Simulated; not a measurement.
# GeAg2Se4Cd, PBE with spin-orbit coupling: a self-consistent calculation at fixed positions

Program: an electronic-structure code (development build), plane waves with its own PAW datasets. The cell is a known structure type with other elements put in, then strained and with its atoms displaced. It was generated, and needn't be a real material.

## Input

Lengths are in Å, energies in eV and positions fractional. Keys for the starting density, mixing and convergence are left out.

```yaml
crystal:
  lattice:
    - [-0.121747, 5.986351, 0.006671]
    - [5.933011, -0.121747, -0.133798]
    - [3.034274, 2.925888, -5.888145]
  atoms:
    - { symbol: Ge, position: [0.473896, 0.455169, 0.02628] }
    - { symbol: Ag, position: [0.241334, 0.803907, 0.484771] }
    - { symbol: Ag, position: [0.717075, 0.254068, 0.531151] }
    - { symbol: Se, position: [0.425951, 0.393538, 0.714576] }
    - { symbol: Se, position: [0.592811, 0.165615, 0.269129] }
    - { symbol: Se, position: [0.849289, 0.849068, 0.738586] }
    - { symbol: Se, position: [0.153074, 0.609653, 0.235044] }
    - { symbol: Cd, position: [0.047201, 0.002729, 0.995943] }
kpoints:
  mp_grid: { grid: [4, 4, 3], shift: [0.5, 0.5, 0.0] }
magnetization:
  noncollinear: true
  spin_orbit: true
scf:
  occupations: { method: fermi_dirac }
hamiltonian:
  pseudopotentials: { kind: paw_fr }
  xc: pbe
basis:
  ecutwfc: 420
```

## Result

- Free energy: -49615.6248 eV per cell, -6201.9531 eV per atom (its zero depends on the PAW datasets)
- Energy extrapolated to zero smearing: -49615.6187 eV per cell
- Valence electrons: 136
- k-points at the start of the run: 24
- Spin: spinor wavefunctions, with every site's spin moment under 0.01 μB

Electrons near each atom are the smooth valence density's integral over a sphere (radii in Å: Ge 1.40, Ag 1.40, Se 1.40, Cd 1.40). The spheres may overlap, only waves up to 11 Å⁻¹ are summed, and the values aren't ionic charges.

| Atom | Electrons |
|---|---|
| Ge 1 | 13.00 |
| Ag 2 | 18.19 |
| Ag 3 | 18.41 |
| Se 4 | 15.32 |
| Se 5 | 15.26 |
| Se 6 | 15.06 |
| Se 7 | 15.09 |
| Cd 8 | 18.68 |

Long-wave Fourier components of the smooth valence density, as the integral over the cell of the density times exp(-iG·r), in electrons:

| h k l | d, Å | Re | Im |
|---|---|---|---|
| 0 0 1 | 5.820 | -7.98 | -0.05 |
| 0 1 1 | 5.378 | -1.06 | 3.39 |
| 1 0 0 | 5.323 | -5.83 | -6.03 |
| 1 0 1 | 5.319 | -2.36 | -6.57 |
| 0 1 0 | 5.188 | 4.18 | -4.95 |
| 1 -1 0 | 4.298 | -0.97 | -20.1 |
| 1 1 1 | 4.127 | -3.05 | -2.64 |
| 1 -1 -1 | 3.513 | 46.9 | -38.0 |
| 1 1 2 | 3.416 | 54.5 | -51.9 |
| 1 -1 1 | 3.405 | 46.7 | 46.5 |
| 1 1 0 | 3.319 | 51.6 | 43.0 |
| 0 1 2 | 3.314 | 7.41 | 7.67 |
| 1 0 -1 | 3.257 | 20.6 | -7.48 |
| 1 0 2 | 3.254 | 11.0 | -3.13 |

This state isn't known to be the ground state.
